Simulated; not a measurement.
# NF5K2, r2SCAN: a self-consistent calculation at fixed positions

Program: an electronic-structure code (development build), plane waves with its own PAW datasets. The cell is a crystal's, with a point defect. It was generated, and needn't be a real material.

## Input

Lengths are in Å, energies in eV and positions fractional. Keys for the starting density, mixing and convergence are left out.

```yaml
crystal:
  lattice:
    - [6.232035, 0.11549, -0.009236]
    - [-3.016, 5.230219, 0.216795]
    - [-0.007266, 0.192741, 4.688197]
  atoms:
    - { symbol: "N", position: [0.980752, 0.987286, 0.000778] }
    - { symbol: F, position: [0.320053, 0.136997, 0.202447] }
    - { symbol: F, position: [0.835919, 0.690568, 0.210847] }
    - { symbol: F, position: [0.148633, 0.30557, 0.813587] }
    - { symbol: F, position: [0.135817, 0.838759, 0.799223] }
    - { symbol: F, position: [0.699119, 0.848648, 0.786144] }
    - { symbol: K, position: [0.356801, 0.68872, 0.304795] }
    - { symbol: K, position: [0.681554, 0.335181, 0.698573] }
kpoints:
  mp_grid: { grid: [4, 4, 4], shift: [0.5, 0.0, 0.5] }
magnetization:
  spin_polarized: false
scf:
  occupations: { method: fermi_dirac }
  lower_state_search: "off"
hamiltonian:
  pseudopotentials: { kind: paw }
  xc: r2scan
basis:
  ecutwfc: 500
```

## Result

- Free energy: -7513.4505 eV per cell, -939.1813 eV per atom (its zero depends on the PAW datasets)
- Energy extrapolated to zero smearing: -7513.4496 eV per cell
- Valence electrons: 58
- k-points at the start of the run: 32
- Spin: not polarised

Electrons near each atom are the smooth valence density's integral over a sphere (radii in Å: N 1.02, F 0.96, K 1.40). The spheres may overlap, only waves up to 11 Å⁻¹ are summed, and the values aren't ionic charges.

| Atom | Electrons |
|---|---|
| N 1 | 3.97 |
| F 2 | 6.58 |
| F 3 | 6.60 |
| F 4 | 6.58 |
| F 5 | 6.52 |
| F 6 | 6.57 |
| K 7 | 7.78 |
| K 8 | 7.78 |

Long-wave Fourier components of the smooth valence density, as its integral over the cell times exp(-iG·r), in electrons:

| h k l | d, Å | Re | Im |
|---|---|---|---|
| 1 0 0 | 5.454 | 3.35 | -3.05 |
| 1 -1 0 | 5.277 | 8.94 | -6.26 |
| 0 1 0 | 5.272 | 4.72 | 6.58 |
| 0 0 1 | 4.677 | 8.78 | 5.87 |
| 0 1 1 | 3.649 | 13.2 | 2.51 |
| 1 0 1 | 3.618 | 0.84 | 3.69 |
| 1 -1 -1 | 3.581 | 12.8 | 0.13 |
| 1 0 -1 | 3.486 | 13.5 | -7.66 |
| 1 -1 1 | 3.424 | 3.70 | -2.99 |
| 0 1 -1 | 3.365 | -0.07 | -1.55 |
| 2 -1 0 | 3.114 | 8.31 | -0.68 |
| 1 1 0 | 3.111 | -3.10 | -1.09 |
| 1 -2 0 | 3.013 | 7.84 | -3.06 |
| 2 0 0 | 2.727 | -13.6 | -2.86 |

This state isn't known to be the ground state.
